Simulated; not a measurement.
# LaO, r2SCAN: a self-consistent calculation at fixed positions

Program: an electronic-structure code (development build), plane waves with its own PAW datasets. The cell is a known structure type with other elements put in, at an estimated volume. It was generated, and needn't be a real material.

## Input

Lengths are in Å, energies in eV and positions fractional. Keys for the starting density, mixing and convergence are left out.

```yaml
crystal:
  lattice:
    - [0.0, 2.629257, 2.629257]
    - [2.629257, 0.0, 2.629257]
    - [2.629257, 2.629257, 0.0]
  atoms:
    - { symbol: La, position: [0.0, 0.0, 0.0] }
    - { symbol: O, position: [0.5, 0.5, 0.5] }
kpoints:
  mp_grid: { grid: [6, 6, 6], shift: [0.0, 0.0, 0.0] }
magnetization:
  spin_polarized: false
scf:
  occupations: { method: fermi_dirac }
  lower_state_search: "off"
hamiltonian:
  pseudopotentials: { kind: paw }
  xc: r2scan
basis:
  ecutwfc: 500
```

## Result

- Free energy: -6836.7647 eV per cell, -3418.3823 eV per atom (its zero depends on the PAW datasets)
- Energy extrapolated to zero smearing: -6836.7552 eV per cell
- Valence electrons: 17
- k-points at the start of the run: 16
- Spin: not polarised

Electrons near each atom are the smooth valence density's integral over a sphere (radii in Å: La 1.40, O 0.95). The spheres may overlap, only waves up to 11 Å⁻¹ are summed, and the values aren't ionic charges.

| Atom | Electrons |
|---|---|
| La 1 | 8.28 |
| O 2 | 5.64 |

Long-wave Fourier components of the smooth valence density, as its integral over the cell times exp(-iG·r), in electrons:

| h k l | d, Å | Re | Im |
|---|---|---|---|
| 0 0 1 | 3.036 | -0.47 | 0.00 |
| 0 1 0 | 3.036 | -0.47 | 0.00 |
| 1 0 0 | 3.036 | -0.47 | 0.00 |
| 1 1 1 | 3.036 | -0.47 | 0.00 |
| 0 1 1 | 2.629 | 7.24 | 0.00 |
| 1 0 1 | 2.629 | 7.24 | 0.00 |
| 1 1 0 | 2.629 | 7.24 | 0.00 |
| 0 1 -1 | 1.859 | 3.68 | 0.00 |
| 1 0 -1 | 1.859 | 3.68 | 0.00 |
| 1 1 2 | 1.859 | 3.68 | 0.00 |
| 1 2 1 | 1.859 | 3.68 | 0.00 |
| 1 -1 0 | 1.859 | 3.68 | 0.00 |
| 2 1 1 | 1.859 | 3.68 | 0.00 |
| 1 1 -1 | 1.585 | -1.68 | 0.00 |

This state isn't known to be the ground state.
